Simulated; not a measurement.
# Th2Br8, PBE: a self-consistent calculation at fixed positions

Program: an electronic-structure code (development build), plane waves with its own PAW datasets. The cell matches entry 4031208 of the Crystallography Open Database, at 0.988 times its volume per atom.

## Input

Lengths are in Å, energies in eV and positions fractional. Keys for the starting density, mixing and convergence are left out.

```yaml
crystal:
  lattice:
    - [-4.447824, 4.447824, 3.96574]
    - [4.447824, -4.447824, 3.96574]
    - [4.447824, 4.447824, -3.96574]
  atoms:
    - { symbol: Th, position: [0.125, 0.875, 0.25] }
    - { symbol: Th, position: [0.875, 0.125, 0.75] }
    - { symbol: Br, position: [0.357, 0.796, 0.561] }
    - { symbol: Br, position: [0.796, 0.735, 0.439] }
    - { symbol: Br, position: [0.735, 0.796, 0.939] }
    - { symbol: Br, position: [0.796, 0.357, 0.061] }
    - { symbol: Br, position: [0.643, 0.204, 0.439] }
    - { symbol: Br, position: [0.204, 0.643, 0.939] }
    - { symbol: Br, position: [0.265, 0.204, 0.061] }
    - { symbol: Br, position: [0.204, 0.265, 0.561] }
kpoints:
  mp_grid: { grid: [3, 3, 3], shift: [0.0, 0.0, 0.0] }
magnetization:
  spin_polarized: false
scf:
  occupations: { method: methfessel_paxton, width: 0.1537 }
  lower_state_search: "off"
hamiltonian:
  pseudopotentials: { kind: paw }
  xc: pbe
basis:
  ecutwfc: 420
```

## Result

- Free energy: -48749.9910 eV per cell, -4874.9991 eV per atom (its zero depends on the PAW datasets)
- Energy extrapolated to zero smearing: -48749.9910 eV per cell
- Valence electrons: 80
- k-points at the start of the run: 6
- Spin: not polarised

Electrons near each atom are the smooth valence density's integral over a sphere (radii in Å: Th 1.40, Br 1.40). The spheres may overlap, only waves up to 11 Å⁻¹ are summed, and the values aren't ionic charges.

| Atom | Electrons |
|---|---|
| Th 1 | 8.47 |
| Th 2 | 8.47 |
| Br 3 | 6.13 |
| Br 4 | 6.13 |
| Br 5 | 6.13 |
| Br 6 | 6.13 |
| Br 7 | 6.13 |
| Br 8 | 6.13 |
| Br 9 | 6.13 |
| Br 10 | 6.13 |

Long-wave Fourier components of the smooth valence density, as its integral over the cell times exp(-iG·r), in electrons:

| h k l | d, Å | Re | Im |
|---|---|---|---|
| 0 1 0 | 5.920 | 10.3 | 0.00 |
| 0 1 -1 | 5.920 | -10.3 | 0.00 |
| 1 0 0 | 5.920 | 10.3 | 0.00 |
| 1 0 -1 | 5.920 | 10.3 | 0.00 |
| 1 -1 1 | 4.448 | -18.4 | 0.00 |
| 1 -1 -1 | 4.448 | 18.4 | 0.00 |
| 1 -2 0 | 3.556 | 1.26 | 0.00 |
| 1 -2 1 | 3.556 | 1.26 | 0.00 |
| 0 1 1 | 3.556 | -1.26 | 0.00 |
| 0 1 -2 | 3.556 | 1.26 | 0.00 |
| 1 0 1 | 3.556 | 1.26 | 0.00 |
| 1 0 -2 | 3.556 | 1.26 | 0.00 |
| 2 -1 0 | 3.556 | 1.26 | 0.00 |
| 2 -1 -1 | 3.556 | -1.26 | 0.00 |

This state isn't known to be the ground state.
